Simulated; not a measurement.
# CsZn4As3, r2SCAN: a self-consistent calculation at fixed positions

Program: an electronic-structure code (development build), plane waves with its own PAW datasets. The cell is strained, with displaced atoms. It was generated, and needn't be a real material.

## Input

Lengths are in Å, energies in eV and positions fractional. Keys for the starting density, mixing and convergence are left out.

```yaml
crystal:
  lattice:
    - [4.157243, -0.015785, 0.01071]
    - [-0.015785, 4.154084, -0.005177]
    - [0.027092, -0.013096, 10.505662]
  atoms:
    - { symbol: Cs, position: [0.030903, 0.9585, 0.487775] }
    - { symbol: Zn, position: [0.019454, 0.510868, 0.173606] }
    - { symbol: Zn, position: [0.476772, 0.001318, 0.13677] }
    - { symbol: Zn, position: [0.983446, 0.5094, 0.846126] }
    - { symbol: Zn, position: [0.54186, 0.001792, 0.857253] }
    - { symbol: As, position: [0.526205, 0.476459, 0.284636] }
    - { symbol: As, position: [0.548714, 0.512554, 0.704042] }
    - { symbol: As, position: [0.00599, 0.949408, 0.008419] }
kpoints:
  mp_grid: { grid: [4, 4, 2], shift: [0.0, 0.0, 0.0] }
magnetization:
  spin_polarized: false
scf:
  occupations: { method: fermi_dirac, width: 0.0438 }
  lower_state_search: "off"
hamiltonian:
  pseudopotentials: { kind: paw }
  xc: r2scan
basis:
  ecutwfc: 500
```

## Result

- Free energy: -33584.7939 eV per cell, -4198.0992 eV per atom (its zero depends on the PAW datasets)
- Energy extrapolated to zero smearing: -33584.7937 eV per cell
- Valence electrons: 102
- k-points at the start of the run: 20
- Spin: not polarised

Electrons near each atom are the smooth valence density's integral over a sphere (radii in Å: Cs 1.40, Zn 1.40, As 1.40). The spheres may overlap, only waves up to 11 Å⁻¹ are summed, and the values aren't ionic charges.

| Atom | Electrons |
|---|---|
| Cs 1 | 6.70 |
| Zn 2 | 11.40 |
| Zn 3 | 11.35 |
| Zn 4 | 11.29 |
| Zn 5 | 11.22 |
| As 6 | 14.25 |
| As 7 | 14.13 |
| As 8 | 14.35 |

Long-wave Fourier components of the smooth valence density, as its integral over the cell times exp(-iG·r), in electrons:

| h k l | d, Å | Re | Im |
|---|---|---|---|
| 0 0 1 | 10.505 | 25.8 | -2.09 |
| 0 0 2 | 5.253 | -17.5 | -1.01 |
| 1 0 0 | 4.157 | -6.37 | 5.18 |
| 0 1 0 | 4.154 | -7.87 | 5.24 |
| 1 0 1 | 3.872 | 4.40 | -1.30 |
| 0 1 -1 | 3.866 | 17.1 | 3.10 |
| 0 1 1 | 3.860 | 12.8 | 3.16 |
| 1 0 -1 | 3.859 | 17.2 | 0.64 |
| 0 0 3 | 3.502 | -11.3 | 1.41 |
| 1 0 2 | 3.268 | 23.0 | -3.55 |
| 0 1 -2 | 3.262 | 35.4 | 4.79 |
| 0 1 2 | 3.254 | 38.0 | 4.05 |
| 1 0 -2 | 3.252 | 31.2 | -7.19 |
| 1 -1 0 | 2.950 | -1.66 | -10.2 |

This state isn't known to be the ground state.
